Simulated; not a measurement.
# CaRu2Ge2, PBE with spin-orbit coupling: a self-consistent calculation at fixed positions

Program: an electronic-structure code (development build), plane waves with its own PAW datasets. The cell is a known structure type with other elements put in, at an estimated volume. It was generated, and needn't be a real material.

## Input

Lengths are in Å, energies in eV and positions fractional. Keys for the starting density, mixing and convergence are left out.

```yaml
crystal:
  lattice:
    - [0.0, 4.329244, 0.0]
    - [4.329244, 0.0, 0.0]
    - [2.164622, 2.164622, -4.998664]
  atoms:
    - { symbol: Ca, position: [0.0, 0.0, 0.0] }
    - { symbol: Ru, position: [0.75, 0.25, 0.5] }
    - { symbol: Ru, position: [0.25, 0.75, 0.5] }
    - { symbol: Ge, position: [0.379, 0.379, 0.242] }
    - { symbol: Ge, position: [0.621, 0.621, 0.758] }
kpoints:
  mp_grid: { grid: [5, 5, 4], shift: [0.5, 0.5, 0.0] }
magnetization:
  noncollinear: true
  spin_orbit: true
scf:
  occupations: { method: fermi_dirac, width: 0.0807 }
hamiltonian:
  pseudopotentials: { kind: paw_fr }
  xc: pbe
basis:
  ecutwfc: 420
```

## Result

- Free energy: -22169.8064 eV per cell, -4433.9613 eV per atom (its zero depends on the PAW datasets)
- Energy extrapolated to zero smearing: -22169.7737 eV per cell
- Valence electrons: 70
- k-points at the start of the run: 33
- Spin: spinor wavefunctions, with every site's spin moment under 0.01 μB

Electrons near each atom are the smooth valence density's integral over a sphere (radii in Å: Ca 1.40, Ru 1.40, Ge 1.40). The spheres may overlap, only waves up to 11 Å⁻¹ are summed, and the values aren't ionic charges.

| Atom | Electrons |
|---|---|
| Ca 1 | 8.41 |
| Ru 2 | 15.18 |
| Ru 3 | 15.18 |
| Ge 4 | 13.30 |
| Ge 5 | 13.30 |

Long-wave Fourier components of the smooth valence density, as its integral over the cell times exp(-iG·r), in electrons:

| h k l | d, Å | Re | Im |
|---|---|---|---|
| 0 0 1 | 4.999 | -17.6 | 0.00 |
| 0 1 0 | 3.973 | -9.21 | 0.00 |
| 0 1 1 | 3.973 | -9.21 | 0.00 |
| 1 0 0 | 3.973 | -9.21 | 0.00 |
| 1 0 1 | 3.973 | -9.21 | 0.00 |
| 1 1 1 | 3.061 | 5.57 | 0.00 |
| 1 -1 0 | 3.061 | 5.57 | 0.00 |
| 0 1 2 | 2.641 | 16.6 | 0.00 |
| 0 1 -1 | 2.641 | 16.6 | 0.00 |
| 1 0 2 | 2.641 | 16.6 | 0.00 |
| 1 0 -1 | 2.641 | 16.6 | 0.00 |
| 1 1 0 | 2.611 | 22.5 | 0.00 |
| 1 1 2 | 2.611 | 22.5 | 0.00 |
| 1 -1 1 | 2.611 | 22.5 | 0.00 |

This state isn't known to be the ground state.
